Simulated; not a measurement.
# NaScTe2, r2SCAN: a self-consistent calculation at fixed positions

Program: an electronic-structure code (development build), plane waves with its own PAW datasets. The cell is strained, with displaced atoms. It was generated, and needn't be a real material.

## Input

Lengths are in Å, energies in eV and positions fractional. Keys for the starting density, mixing and convergence are left out.

```yaml
crystal:
  lattice:
    - [4.1324, 0.009381, -0.001203]
    - [-2.058076, 3.566047, 0.008893]
    - [-2.065633, 1.202589, 7.435805]
  atoms:
    - { symbol: Na, position: [0.049274, 0.885868, 0.973731] }
    - { symbol: Sc, position: [0.540501, 0.551637, 0.476586] }
    - { symbol: Te, position: [0.260141, 0.68513, 0.728362] }
    - { symbol: Te, position: [0.699335, 0.275128, 0.284974] }
kpoints:
  mp_grid: { grid: [5, 5, 3], shift: [0.0, 0.5, 0.5] }
magnetization:
  spin_polarized: false
scf:
  occupations: { method: methfessel_paxton, width: 0.0793 }
  lower_state_search: "off"
hamiltonian:
  pseudopotentials: { kind: paw }
  xc: r2scan
basis:
  ecutwfc: 500
```

## Result

- Free energy: -17623.3813 eV per cell, -4405.8453 eV per atom (its zero depends on the PAW datasets)
- Energy extrapolated to zero smearing: -17623.3813 eV per cell
- Valence electrons: 52
- k-points at the start of the run: 38
- Spin: not polarised

Electrons near each atom are the smooth valence density's integral over a sphere (radii in Å: Na 1.40, Sc 1.40, Te 1.40). The spheres may overlap, only waves up to 11 Å⁻¹ are summed, and the values aren't ionic charges.

| Atom | Electrons |
|---|---|
| Na 1 | 8.31 |
| Sc 2 | 9.58 |
| Te 3 | 14.27 |
| Te 4 | 14.39 |

Long-wave Fourier components of the smooth valence density, as its integral over the cell times exp(-iG·r), in electrons:

| h k l | d, Å | Re | Im |
|---|---|---|---|
| 0 0 1 | 7.432 | -6.54 | 0.22 |
| 0 0 2 | 3.716 | -7.09 | 6.21 |
| 1 0 0 | 3.539 | -4.24 | -0.86 |
| 1 -1 -1 | 3.526 | 8.61 | -5.42 |
| 0 1 0 | 3.523 | -7.37 | 6.15 |
| 1 0 -1 | 3.410 | -6.74 | -9.24 |
| 0 1 1 | 3.405 | -7.50 | 2.62 |
| 1 -1 0 | 3.397 | -8.18 | -5.55 |
| 1 0 1 | 3.017 | 31.8 | -0.02 |
| 1 -1 -2 | 3.010 | 20.1 | -6.76 |
| 0 1 -1 | 3.000 | 29.8 | 3.75 |
| 0 1 2 | 2.794 | 7.84 | 6.24 |
| 1 0 -2 | 2.791 | 9.12 | 1.17 |
| 1 -1 1 | 2.783 | -6.68 | -5.95 |

This state isn't known to be the ground state.
